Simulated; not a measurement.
# Se2Pd2, HSE06: a self-consistent calculation at fixed positions

Program: an electronic-structure code (development build), plane waves with its own PAW datasets. The cell is a known structure type with other elements put in, at an estimated volume. It was generated, and needn't be a real material.

## Input

Lengths are in Å, energies in eV and positions fractional. Keys for the starting density, mixing and convergence are left out.

```yaml
crystal:
  lattice:
    - [1.974996, 3.420789, 0.0]
    - [-1.974996, 3.420789, 0.0]
    - [0.0, 0.0, 5.167587]
  atoms:
    - { symbol: Se, position: [0.3333, 0.3334, 0.25] }
    - { symbol: Se, position: [0.6666, 0.6667, 0.75] }
    - { symbol: Pd, position: [0.0, 0.0, 0.0], spin: 1.0 }
    - { symbol: Pd, position: [0.0, 0.0, 0.5], spin: -1.0 }
kpoints:
  mp_grid: { grid: [3, 3, 2], shift: [0, 0, 0] }
magnetization:
  spin_polarized: true
scf:
  occupations: { method: fermi_dirac }
hamiltonian:
  pseudopotentials: { kind: paw }
  xc: hse06
basis:
  ecutwfc: 420
```

## Result

The hybrid ran on the mesh above. Its free energy and density were then corrected to a 5×5×4 mesh, by adding the change that a PBE run showed between the two meshes.

- Free energy: -24892.3403 eV per cell, -6223.0851 eV per atom (its zero depends on the PAW datasets)
- Valence electrons: 68
- k-points at the start of the run: 8
- Spin: collinear
- Total spin moment of the cell: about -1.3 μB

Electrons near each atom are the smooth valence density's integral over a sphere (radii in Å: Se 1.40, Pd 1.40). The spheres may overlap, only waves up to 11 Å⁻¹ are summed, and the values aren't ionic charges. The spin moments are the program's own, from other spheres that don't overlap.

| Atom | Electrons | Spin moment, μB |
|---|---|---|
| Se 1 | 15.00 | -0.26 |
| Se 2 | 15.00 | -0.26 |
| Pd 3 | 17.53 | -0.28 |
| Pd 4 | 17.53 | -0.28 |

Long-wave Fourier components of the smooth valence density, as the integral over the cell of the density times exp(-iG·r), in electrons:

| h k l | d, Å | Re | Im |
|---|---|---|---|
| 1 0 0 | 3.421 | 13.9 | 0.00 |
| 0 1 0 | 3.421 | 13.9 | 0.00 |
| 1 1 0 | 3.421 | 13.9 | 0.00 |
| 1 0 1 | 2.852 | -18.1 | -0.01 |
| 1 0 -1 | 2.852 | 18.1 | 0.01 |
| 0 1 1 | 2.852 | -18.1 | 0.01 |
| 0 1 -1 | 2.852 | 18.1 | -0.01 |
| 1 1 1 | 2.852 | 18.1 | 0.00 |
| 1 1 -1 | 2.852 | -18.1 | 0.00 |
| 0 0 2 | 2.584 | 0.95 | 0.00 |
| 0 1 2 | 2.062 | 23.5 | 0.00 |
| 0 1 -2 | 2.062 | 23.5 | 0.00 |
| 1 0 2 | 2.062 | 23.5 | 0.00 |
| 1 0 -2 | 2.062 | 23.5 | 0.00 |

This state isn't known to be the ground state. The atoms' spin moments are those before the correction to the finer mesh.
